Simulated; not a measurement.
# IrSe2, PBE0: a self-consistent calculation at fixed positions

Program: an electronic-structure code (development build), plane waves with its own PAW datasets. The cell is a known structure type with other elements put in, then strained and with its atoms displaced. It was generated, and needn't be a real material.

## Input

Lengths are in Å, energies in eV and positions fractional. Keys for the starting density, mixing and convergence are left out.

```yaml
crystal:
  lattice:
    - [3.659666, -0.015432, 0.031442]
    - [-1.843197, 3.152826, 0.009692]
    - [0.043147, 0.040268, 4.97376]
  atoms:
    - { symbol: Ir, position: [0.926613, 0.012025, 0.97984] }
    - { symbol: Se, position: [0.360156, 0.728569, 0.246754] }
    - { symbol: Se, position: [0.677103, 0.328129, 0.80647] }
kpoints:
  mp_grid: { grid: [4, 4, 2], shift: [0, 0, 0] }
magnetization:
  spin_polarized: false
scf:
  occupations: { method: cold, width: 0.0211 }
hamiltonian:
  pseudopotentials: { kind: paw }
  xc: pbe0
basis:
  ecutwfc: 420
```

## Result

The hybrid ran on the mesh above. Its free energy and density were then corrected to a 6×6×4 mesh, by adding the change that a PBE run showed between the two meshes.

- Free energy: -22873.1559 eV per cell, -7624.3853 eV per atom (its zero depends on the PAW datasets)
- Valence electrons: 49
- k-points at the start of the run: 20
- Spin: not polarised

Electrons near each atom are the smooth valence density's integral over a sphere (radii in Å: Ir 1.40, Se 1.40). The spheres may overlap, only waves up to 11 Å⁻¹ are summed, and the values aren't ionic charges.

| Atom | Electrons |
|---|---|
| Ir 1 | 16.95 |
| Se 2 | 15.34 |
| Se 3 | 16.07 |

Long-wave Fourier components of the smooth valence density, as its integral over the cell times exp(-iG·r), in electrons:

| h k l | d, Å | Re | Im |
|---|---|---|---|
| 0 0 1 | 4.973 | 18.6 | 0.89 |
| 1 -1 0 | 3.175 | -5.07 | 4.55 |
| 1 0 0 | 3.151 | -2.75 | 6.05 |
| 0 1 0 | 3.145 | 3.65 | 0.43 |
| 1 0 1 | 2.690 | -10.6 | 10.2 |
| 1 -1 1 | 2.684 | 19.8 | 4.14 |
| 0 1 1 | 2.678 | 25.4 | -5.49 |
| 1 -1 -1 | 2.668 | -9.11 | -0.38 |
| 0 1 -1 | 2.639 | -11.2 | -1.54 |
| 1 0 -1 | 2.634 | 22.5 | 3.63 |
| 0 0 2 | 2.486 | -8.82 | 7.82 |
| 1 0 2 | 1.974 | 6.90 | 2.36 |
| 0 1 2 | 1.966 | 13.9 | -3.79 |
| 1 -1 2 | 1.964 | 16.6 | 0.36 |

This state isn't known to be the ground state.
